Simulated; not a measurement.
# K2O2Si, PBE: a self-consistent calculation at fixed positions

Program: an electronic-structure code (development build), plane waves with its own PAW datasets. The cell is a known structure type with other elements put in, at an estimated volume. It was generated, and needn't be a real material.

## Input

Lengths are in Å, energies in eV and positions fractional. Keys for the starting density, mixing and convergence are left out.

```yaml
crystal:
  lattice:
    - [0.0, 3.742209, 0.0]
    - [3.742209, 0.0, 0.0]
    - [1.871105, 1.871105, -7.28746]
  atoms:
    - { symbol: K, position: [0.325, 0.325, 0.35] }
    - { symbol: K, position: [0.675, 0.675, 0.65] }
    - { symbol: O, position: [0.147, 0.147, 0.706] }
    - { symbol: O, position: [0.853, 0.853, 0.294] }
    - { symbol: Si, position: [0.0, 0.0, 0.0] }
kpoints:
  mp_grid: { grid: [5, 5, 3], shift: [0.5, 0.5, 0.0] }
magnetization:
  spin_polarized: false
scf:
  occupations: { method: fermi_dirac }
  lower_state_search: "off"
hamiltonian:
  pseudopotentials: { kind: paw }
  xc: pbe
basis:
  ecutwfc: 420
```

## Result

- Free energy: -4845.2857 eV per cell, -969.0571 eV per atom (its zero depends on the PAW datasets)
- Energy extrapolated to zero smearing: -4845.2515 eV per cell
- Valence electrons: 34
- k-points at the start of the run: 24
- Spin: not polarised

Electrons near each atom are the smooth valence density's integral over a sphere (radii in Å: K 1.40, O 0.95, Si 1.40). The spheres may overlap, only waves up to 11 Å⁻¹ are summed, and the values aren't ionic charges.

| Atom | Electrons |
|---|---|
| K 1 | 7.92 |
| K 2 | 7.92 |
| O 3 | 5.50 |
| O 4 | 5.50 |
| Si 5 | 2.73 |

Long-wave Fourier components of the smooth valence density, as its integral over the cell times exp(-iG·r), in electrons:

| h k l | d, Å | Re | Im |
|---|---|---|---|
| 0 0 1 | 7.287 | -9.41 | 0.00 |
| 0 0 2 | 3.644 | -10.9 | 0.00 |
| 0 1 1 | 3.625 | 2.21 | 0.00 |
| 1 0 1 | 3.625 | 2.21 | 0.00 |
| 0 1 0 | 3.625 | 2.21 | 0.00 |
| 1 0 0 | 3.625 | 2.21 | 0.00 |
| 0 1 2 | 2.965 | 2.45 | 0.00 |
| 0 1 -1 | 2.965 | 2.45 | 0.00 |
| 1 0 2 | 2.965 | 2.45 | 0.00 |
| 1 0 -1 | 2.965 | 2.45 | 0.00 |
| 1 1 1 | 2.646 | 17.7 | 0.00 |
| 1 -1 0 | 2.646 | 17.7 | 0.00 |
| 1 1 0 | 2.487 | -6.59 | 0.00 |
| 1 1 2 | 2.487 | -6.59 | 0.00 |

This state isn't known to be the ground state.
